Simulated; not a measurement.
# PdMn, LDA +U with spin-orbit coupling: a self-consistent calculation at fixed positions

Program: an electronic-structure code (development build), plane waves with its own PAW datasets. The cell matches entry 1522753 of the Crystallography Open Database, at 1.009 times its volume per atom.

## Input

Lengths are in Å, energies in eV and positions fractional. Keys for the starting density, mixing and convergence are left out.

```yaml
crystal:
  lattice:
    - [3.15903162, 0.0, 0.0]
    - [0.0, 3.15903162, 0.0]
    - [0.0, 0.0, 3.15903162]
  atoms:
    - { symbol: Pd, position: [0.5, 0.5, 0.5], spin: 1, spin_axis: [0.0, 0.0, 1.0] }
    - { symbol: Mn, position: [0.0, 0.0, 0.0], spin: -4.5, spin_axis: [0.0, 0.0, 1.0] }
kpoints:
  mp_grid: { grid: [6, 6, 6], shift: [0.0, 0.0, 0.0] }
magnetization:
  noncollinear: true
  spin_orbit: true
scf:
  occupations: { method: fermi_dirac }
hamiltonian:
  pseudopotentials: { kind: paw_fr }
  xc: lda
  hubbard:
    projectors: all-electron-ortho-atomic
    sites:
      - { species: Mn, l: d, u: 6.52, j: 1.0 }
      - { species: Pd, l: d, u: 2.55, j: 0.7 }
basis:
  ecutwfc: 420
```

## Result

- Free energy: -10685.8583 eV per cell, -5342.9292 eV per atom (its zero depends on the PAW datasets)
- Energy extrapolated to zero smearing: -10685.8422 eV per cell
- Valence electrons: 33
- k-points at the start of the run: 40
- Spin: spinor wavefunctions
- Total spin moment of the cell: about (0.0, 0.0, -4.8) μB

Electrons near each atom are the smooth valence density's integral over a sphere (radii in Å: Pd 1.40, Mn 1.40). The spheres may overlap, only waves up to 11 Å⁻¹ are summed, and the values aren't ionic charges. The spin moments are the program's own, under a smooth weight round each atom that overlaps its neighbours', so an atom can show some of a neighbour's spin and they needn't add up to the total.

| Atom | Electrons | Spin moment (x, y, z), μB |
|---|---|---|
| Pd 1 | 17.40 | 0.00, 0.00, -0.20 |
| Mn 2 | 14.06 | 0.00, 0.00, -4.18 |

Eigenvalues of the Hubbard occupation matrices (spin and orbital together):

- Pd 1 4d: 0.94 0.94 0.95 0.96 0.96 0.97 0.97 0.97 0.98 0.99
- Mn 2 3d: 0.04 0.04 0.07 0.07 0.07 0.99 0.99 0.99 1.00 1.00

Long-wave Fourier components of the smooth valence density, as its integral over the cell times exp(-iG·r), in electrons:

| h k l | d, Å | Re | Im |
|---|---|---|---|
| 0 0 1 | 3.159 | -1.57 | 0.00 |
| 0 1 0 | 3.159 | -1.57 | 0.00 |
| 1 0 0 | 3.159 | -1.57 | 0.00 |
| 0 1 1 | 2.234 | 16.9 | 0.00 |
| 0 1 -1 | 2.234 | 16.9 | 0.00 |
| 1 0 1 | 2.234 | 16.9 | 0.00 |
| 1 0 -1 | 2.234 | 16.9 | 0.00 |
| 1 1 0 | 2.234 | 16.9 | 0.00 |
| 1 -1 0 | 2.234 | 16.9 | 0.00 |
| 1 1 1 | 1.824 | 0.47 | 0.00 |
| 1 1 -1 | 1.824 | 0.47 | 0.00 |
| 1 -1 1 | 1.824 | 0.47 | 0.00 |
| 1 -1 -1 | 1.824 | 0.47 | 0.00 |
| 0 0 2 | 1.579 | 10.4 | 0.00 |

This state isn't known to be the ground state.
